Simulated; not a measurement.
# Au2Br6Rb2, a composed functional: a self-consistent calculation at fixed positions

Program: an electronic-structure code (development build), plane waves with its own PAW datasets. The cell is a known structure type with other elements put in, then strained and with its atoms displaced. It was generated, and needn't be a real material.

## Input

Lengths are in Å, energies in eV and positions fractional. Keys for the starting density, mixing and convergence are left out.

```yaml
crystal:
  lattice:
    - [-0.113477, 7.811519, -0.192869]
    - [7.459711, -0.113477, 0.126371]
    - [3.580886, 3.989785, -5.812823]
  atoms:
    - { symbol: Au, position: [0.986327, 0.00101, 8.8e-05] }
    - { symbol: Au, position: [0.479602, 0.488661, 0.003365] }
    - { symbol: Br, position: [0.203844, 0.224978, 0.005545] }
    - { symbol: Br, position: [0.239356, 0.781355, 0.984517] }
    - { symbol: Br, position: [0.757156, 0.753135, 0.033948] }
    - { symbol: Br, position: [0.761082, 0.214099, 0.014229] }
    - { symbol: Br, position: [0.709069, 0.701722, 0.600079] }
    - { symbol: Br, position: [0.316916, 0.316146, 0.41155] }
    - { symbol: Rb, position: [0.778242, 0.269626, 0.499037] }
    - { symbol: Rb, position: [0.245068, 0.725523, 0.513635] }
kpoints:
  mp_grid: { grid: [3, 3, 3], shift: [0.5, 0.5, 0.5] }
magnetization:
  spin_polarized: false
scf:
  occupations: { method: cold, width: 0.0251 }
  lower_state_search: "off"
hamiltonian:
  pseudopotentials: { kind: paw }
  xc: { exchange: r2scan, correlation: pbe }
basis:
  ecutwfc: 500
```

## Result

- Free energy: -49642.8219 eV per cell, -4964.2822 eV per atom (its zero depends on the PAW datasets)
- Energy extrapolated to zero smearing: -49642.8219 eV per cell
- Valence electrons: 98
- k-points at the start of the run: 14
- Spin: not polarised

Electrons near each atom are the smooth valence density's integral over a sphere (radii in Å: Au 1.40, Br 1.40, Rb 1.40). The spheres may overlap, only waves up to 11 Å⁻¹ are summed, and the values aren't ionic charges.

| Atom | Electrons |
|---|---|
| Au 1 | 17.99 |
| Au 2 | 17.92 |
| Br 3 | 6.22 |
| Br 4 | 6.09 |
| Br 5 | 6.22 |
| Br 6 | 6.17 |
| Br 7 | 6.25 |
| Br 8 | 6.20 |
| Rb 9 | 7.44 |
| Rb 10 | 7.44 |

Long-wave Fourier components of the smooth valence density, as its integral over the cell times exp(-iG·r), in electrons:

| h k l | d, Å | Re | Im |
|---|---|---|---|
| 1 0 1 | 6.614 | 1.08 | 0.07 |
| 0 1 0 | 6.355 | -2.67 | -0.96 |
| 1 0 0 | 6.324 | 0.36 | -0.28 |
| 0 1 1 | 6.173 | 2.00 | -0.80 |
| 0 0 1 | 5.772 | 31.8 | -0.79 |
| 1 -1 0 | 5.468 | 30.0 | 4.06 |
| 1 1 1 | 5.314 | 29.8 | 3.05 |
| 1 -1 1 | 4.088 | 33.0 | 0.32 |
| 1 1 2 | 3.930 | 32.0 | 4.01 |
| 2 0 1 | 3.901 | 30.4 | 1.09 |
| 1 1 0 | 3.890 | 32.0 | 2.71 |
| 1 -1 -1 | 3.861 | 31.4 | 3.37 |
| 0 2 1 | 3.727 | 30.0 | -0.10 |
| 1 0 2 | 3.519 | 9.84 | -1.26 |

This state isn't known to be the ground state.
